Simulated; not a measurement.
# Li4Ag2Sn2, a composed functional: a self-consistent calculation at fixed positions

Program: an electronic-structure code (development build), plane waves with its own PAW datasets. The cell is strained, with displaced atoms. It was generated, and needn't be a real material.

## Input

Lengths are in Å, energies in eV and positions fractional. Keys for the starting density, mixing and convergence are left out.

```yaml
crystal:
  lattice:
    - [-3.194714, -0.009806, 3.161412]
    - [3.193045, -0.051933, 3.159743]
    - [-0.042127, 6.268943, -0.061739]
  atoms:
    - { symbol: Li, position: [0.998176, 0.990035, 0.51142] }
    - { symbol: Li, position: [0.512747, 0.495224, 0.012624] }
    - { symbol: Ag, position: [0.006456, 0.483682, 0.772348] }
    - { symbol: Ag, position: [0.485561, 0.020135, 0.241714] }
    - { symbol: Li, position: [0.002507, 0.53261, 0.247397] }
    - { symbol: Li, position: [0.455913, 0.011901, 0.759096] }
    - { symbol: Sn, position: [0.990242, 0.97479, 0.976619] }
    - { symbol: Sn, position: [0.518171, 0.470522, 0.50349] }
kpoints:
  mp_grid: { grid: [4, 4, 3], shift: [0.0, 0.5, 0.0] }
magnetization:
  spin_polarized: false
scf:
  occupations: { method: fermi_dirac }
  lower_state_search: "off"
hamiltonian:
  pseudopotentials: { kind: paw }
  xc: { exchange: pbe, correlation: lyp }
basis:
  ecutwfc: 420
```

## Result

- Free energy: -28036.3583 eV per cell, -3504.5448 eV per atom (its zero depends on the PAW datasets)
- Energy extrapolated to zero smearing: -28036.3232 eV per cell
- Valence electrons: 78
- k-points at the start of the run: 24
- Spin: not polarised

Electrons near each atom are the smooth valence density's integral over a sphere (radii in Å: Li 1.40, Ag 1.40, Sn 1.40). The spheres may overlap, only waves up to 11 Å⁻¹ are summed, and the values aren't ionic charges.

| Atom | Electrons |
|---|---|
| Li 1 | 2.78 |
| Li 2 | 2.87 |
| Ag 3 | 18.34 |
| Ag 4 | 18.26 |
| Li 5 | 2.84 |
| Li 6 | 2.96 |
| Sn 7 | 12.54 |
| Sn 8 | 12.44 |

Long-wave Fourier components of the smooth valence density, as the integral over the cell of the density times exp(-iG·r), in electrons:

| h k l | d, Å | Re | Im |
|---|---|---|---|
| 0 0 1 | 6.268 | 3.36 | 1.87 |
| 1 0 0 | 4.494 | 0.17 | -0.64 |
| 0 1 0 | 4.491 | 0.06 | -3.49 |
| 0 1 -1 | 3.692 | 13.4 | 25.5 |
| 1 0 -1 | 3.660 | 16.2 | -26.4 |
| 1 0 1 | 3.644 | 15.6 | 25.2 |
| 0 1 1 | 3.611 | 13.3 | -19.8 |
| 1 -1 0 | 3.194 | -8.96 | -5.71 |
| 1 1 0 | 3.160 | -9.21 | 2.21 |
| 0 0 2 | 3.134 | -8.87 | 3.90 |
| 1 -1 1 | 2.861 | -6.11 | 2.82 |
| 1 1 -1 | 2.844 | -4.37 | -0.57 |
| 1 -1 -1 | 2.830 | 1.67 | 0.18 |
| 1 1 1 | 2.800 | -1.01 | 2.17 |

This state isn't known to be the ground state.
